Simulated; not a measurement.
# CaCl6Pd, a composed functional: a self-consistent calculation at fixed positions

Program: an electronic-structure code (development build), plane waves with its own PAW datasets. The cell is a known structure type with other elements put in, then strained and with its atoms displaced. It was generated, and needn't be a real material.

## Input

Lengths are in Å, energies in eV and positions fractional. Keys for the starting density, mixing and convergence are left out.

```yaml
crystal:
  lattice:
    - [3.124652, 5.415504, 0.001185]
    - [-3.128964, 5.417994, 0.002404]
    - [-3.128668, 1.808766, 5.858035]
  atoms:
    - { symbol: Ca, position: [0.506888, 0.00011, 0.492639] }
    - { symbol: Cl, position: [0.253763, 0.878431, 0.816297] }
    - { symbol: Cl, position: [0.885295, 0.481153, 0.801151] }
    - { symbol: Cl, position: [0.57798, 0.119289, 0.779582] }
    - { symbol: Cl, position: [0.690984, 0.257229, 0.178212] }
    - { symbol: Cl, position: [0.067415, 0.555575, 0.20351] }
    - { symbol: Cl, position: [0.340726, 0.881322, 0.172282] }
    - { symbol: Pd, position: [0.993073, 0.020482, 0.021531] }
kpoints:
  mp_grid: { grid: [2, 3, 2], shift: [0, 0, 0] }
magnetization:
  spin_polarized: false
scf:
  occupations: { method: fermi_dirac }
hamiltonian:
  pseudopotentials: { kind: paw }
  xc:
    exchange: pbe
    correlation: pbe
    exx: { coeff: 0.43, omega: 0.266 }
basis:
  ecutwfc: 420
```

## Result

The hybrid ran on the mesh above. Its free energy and density were then corrected to a 4×4×3 mesh, by adding the change that a PBE run showed between the two meshes.

- Free energy: -15284.7234 eV per cell, -1910.5904 eV per atom (its zero depends on the PAW datasets)
- Valence electrons: 70
- k-points at the start of the run: 8
- Spin: not polarised

Electrons near each atom are the smooth valence density's integral over a sphere (radii in Å: Ca 1.40, Cl 1.28, Pd 1.40). The spheres may overlap, only waves up to 11 Å⁻¹ are summed, and the values aren't ionic charges.

| Atom | Electrons |
|---|---|
| Ca 1 | 8.43 |
| Cl 2 | 6.29 |
| Cl 3 | 6.29 |
| Cl 4 | 6.25 |
| Cl 5 | 6.25 |
| Cl 6 | 6.23 |
| Cl 7 | 6.62 |
| Pd 8 | 17.78 |

Long-wave Fourier components of the smooth valence density, as its integral over the cell times exp(-iG·r), in electrons:

| h k l | d, Å | Re | Im |
|---|---|---|---|
| 0 0 1 | 5.857 | 19.7 | -1.72 |
| 0 1 1 | 5.178 | 8.84 | 0.47 |
| 1 1 0 | 5.175 | 7.81 | -3.50 |
| 1 0 0 | 5.174 | 6.56 | -0.02 |
| 1 1 1 | 4.612 | 25.6 | -9.20 |
| 0 1 0 | 4.610 | 22.6 | -2.50 |
| 1 0 -1 | 4.609 | 23.5 | 2.21 |
| 0 1 2 | 3.413 | 16.5 | -2.75 |
| 1 0 1 | 3.411 | 16.1 | -3.13 |
| 1 1 -1 | 3.411 | 17.4 | 0.88 |
| 1 2 1 | 3.128 | 7.17 | -4.40 |
| 1 -1 -1 | 3.127 | 6.81 | -0.87 |
| 2 1 0 | 3.126 | 7.11 | -3.20 |
| 1 1 2 | 2.949 | 7.54 | -6.03 |

This state isn't known to be the ground state.
